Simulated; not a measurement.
# Y2Nb2O8, a composed functional: a self-consistent calculation at fixed positions

Program: an electronic-structure code (development build), plane waves with its own PAW datasets. The cell is strained, with displaced atoms. It was generated, and needn't be a real material.

## Input

Lengths are in Å, energies in eV and positions fractional. Keys for the starting density, mixing and convergence are left out.

```yaml
crystal:
  lattice:
    - [-0.191587, 5.571004, 3.542666]
    - [3.656706, -0.009031, 3.517926]
    - [4.015834, -0.007683, -3.570561]
  atoms:
    - { symbol: "Y", position: [0.757409, 0.619408, 0.129877] }
    - { symbol: "Y", position: [0.24257, 0.378998, 0.864965] }
    - { symbol: Nb, position: [0.720439, 0.144933, 0.60265] }
    - { symbol: Nb, position: [0.293747, 0.860051, 0.390198] }
    - { symbol: O, position: [0.56773, 0.42319, 0.773537] }
    - { symbol: O, position: [0.570868, 0.00073, 0.290856] }
    - { symbol: O, position: [0.435866, 0.570638, 0.223071] }
    - { symbol: O, position: [0.427492, 0.003656, 0.708921] }
    - { symbol: O, position: [0.916417, 0.282211, 0.559135] }
    - { symbol: O, position: [0.921982, 0.784824, 0.866228] }
    - { symbol: O, position: [0.084692, 0.717357, 0.444173] }
    - { symbol: O, position: [0.084943, 0.198089, 0.131681] }
kpoints:
  mp_grid: { grid: [3, 4, 4], shift: [0.5, 0.5, 0.0] }
magnetization:
  spin_polarized: false
scf:
  occupations: { method: fermi_dirac }
  lower_state_search: "off"
hamiltonian:
  pseudopotentials: { kind: paw }
  xc: { exchange: b88, correlation: pbe }
basis:
  ecutwfc: 420
```

## Result

- Free energy: -21425.9587 eV per cell, -1785.4966 eV per atom (its zero depends on the PAW datasets)
- Energy extrapolated to zero smearing: -21425.9587 eV per cell
- Valence electrons: 96
- k-points at the start of the run: 24
- Spin: not polarised

Electrons near each atom are the smooth valence density's integral over a sphere (radii in Å: Y 1.40, Nb 1.40, O 0.95). The spheres may overlap, only waves up to 11 Å⁻¹ are summed, and the values aren't ionic charges.

| Atom | Electrons |
|---|---|
| Y 1 | 8.83 |
| Y 2 | 8.87 |
| Nb 3 | 12.41 |
| Nb 4 | 12.29 |
| O 5 | 5.75 |
| O 6 | 5.76 |
| O 7 | 5.76 |
| O 8 | 5.76 |
| O 9 | 5.86 |
| O 10 | 5.75 |
| O 11 | 5.76 |
| O 12 | 5.79 |

Long-wave Fourier components of the smooth valence density, as the integral over the cell of the density times exp(-iG·r), in electrons:

| h k l | d, Å | Re | Im |
|---|---|---|---|
| 1 0 0 | 5.572 | -4.80 | 0.01 |
| 1 0 -1 | 4.833 | 8.13 | -1.21 |
| 0 0 1 | 4.823 | -8.48 | 0.03 |
| 0 1 0 | 4.612 | 2.52 | -0.37 |
| 1 1 0 | 4.601 | 2.52 | -0.60 |
| 0 1 1 | 3.830 | 0.67 | -0.26 |
| 1 1 -1 | 3.543 | -0.08 | 0.09 |
| 1 -1 -1 | 3.163 | 24.5 | -0.62 |
| 1 1 1 | 3.150 | -25.4 | -0.08 |
| 2 0 -1 | 3.056 | 5.40 | -0.71 |
| 1 0 1 | 3.049 | -3.58 | 0.40 |
| 1 -1 0 | 2.999 | -7.09 | -0.51 |
| 0 1 -1 | 2.990 | -24.4 | 0.97 |
| 2 1 0 | 2.989 | -7.10 | 1.24 |

This state isn't known to be the ground state.
